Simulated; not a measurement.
# Cu2O4Al2, BLYP: a self-consistent calculation at fixed positions

Program: an electronic-structure code (development build), plane waves with its own PAW datasets. The cell is a crystal's, with a point defect. It was generated, and needn't be a real material.

## Input

Lengths are in Å, energies in eV and positions fractional. Keys for the starting density, mixing and convergence are left out.

```yaml
crystal:
  lattice:
    - [1.408635, 2.479466, -0.052521]
    - [-1.472704, 2.516456, -0.017167]
    - [-0.139697, -0.158981, 11.655879]
  atoms:
    - { symbol: Cu, position: [0.310376, 0.340712, 0.244305] }
    - { symbol: Cu, position: [0.665018, 0.636532, 0.750241] }
    - { symbol: O, position: [0.984807, 0.00437, 0.001742] }
    - { symbol: Al, position: [0.003704, 0.013909, 0.498697] }
    - { symbol: O, position: [0.319314, 0.350534, 0.082156] }
    - { symbol: Al, position: [0.670683, 0.675844, 0.579754] }
    - { symbol: O, position: [0.365205, 0.314916, 0.413442] }
    - { symbol: O, position: [0.682345, 0.659397, 0.916231] }
kpoints:
  mp_grid: { grid: [7, 7, 2], shift: [0.5, 0.5, 0.0] }
magnetization:
  spin_polarized: false
scf:
  occupations: { method: fermi_dirac }
  lower_state_search: "off"
hamiltonian:
  pseudopotentials: { kind: paw }
  xc: blyp
basis:
  ecutwfc: 420
```

## Result

- Free energy: -16605.5580 eV per cell, -2075.6948 eV per atom (its zero depends on the PAW datasets)
- Energy extrapolated to zero smearing: -16605.5055 eV per cell
- Valence electrons: 68
- k-points at the start of the run: 50
- Spin: not polarised

Electrons near each atom are the smooth valence density's integral over a sphere (radii in Å: Cu 1.40, O 0.95, Al 1.40). The spheres may overlap, only waves up to 11 Å⁻¹ are summed, and the values aren't ionic charges.

| Atom | Electrons |
|---|---|
| Cu 1 | 18.64 |
| Cu 2 | 18.72 |
| O 3 | 5.18 |
| Al 4 | 4.16 |
| O 5 | 5.38 |
| Al 6 | 3.88 |
| O 7 | 5.83 |
| O 8 | 5.37 |

Long-wave Fourier components of the smooth valence density, as its integral over the cell times exp(-iG·r), in electrons:

| h k l | d, Å | Re | Im |
|---|---|---|---|
| 0 0 1 | 11.650 | 6.66 | -1.74 |
| 0 0 2 | 5.825 | -18.3 | 1.89 |
| 0 0 3 | 3.883 | 2.19 | -3.92 |
| 0 0 4 | 2.913 | 26.2 | 4.75 |
| 0 1 0 | 2.523 | -17.9 | -4.51 |
| 1 1 0 | 2.497 | -13.7 | 1.88 |
| 0 1 1 | 2.470 | -25.1 | 1.82 |
| 1 0 0 | 2.467 | -13.6 | -3.26 |
| 0 1 -1 | 2.462 | 26.9 | 3.20 |
| 1 1 -1 | 2.455 | -26.8 | -6.19 |
| 1 0 -1 | 2.431 | 30.9 | 2.73 |
| 1 1 1 | 2.427 | 29.2 | 1.98 |
| 1 0 1 | 2.397 | -25.1 | 1.66 |
| 0 0 5 | 2.330 | 2.78 | -1.43 |

This state isn't known to be the ground state.
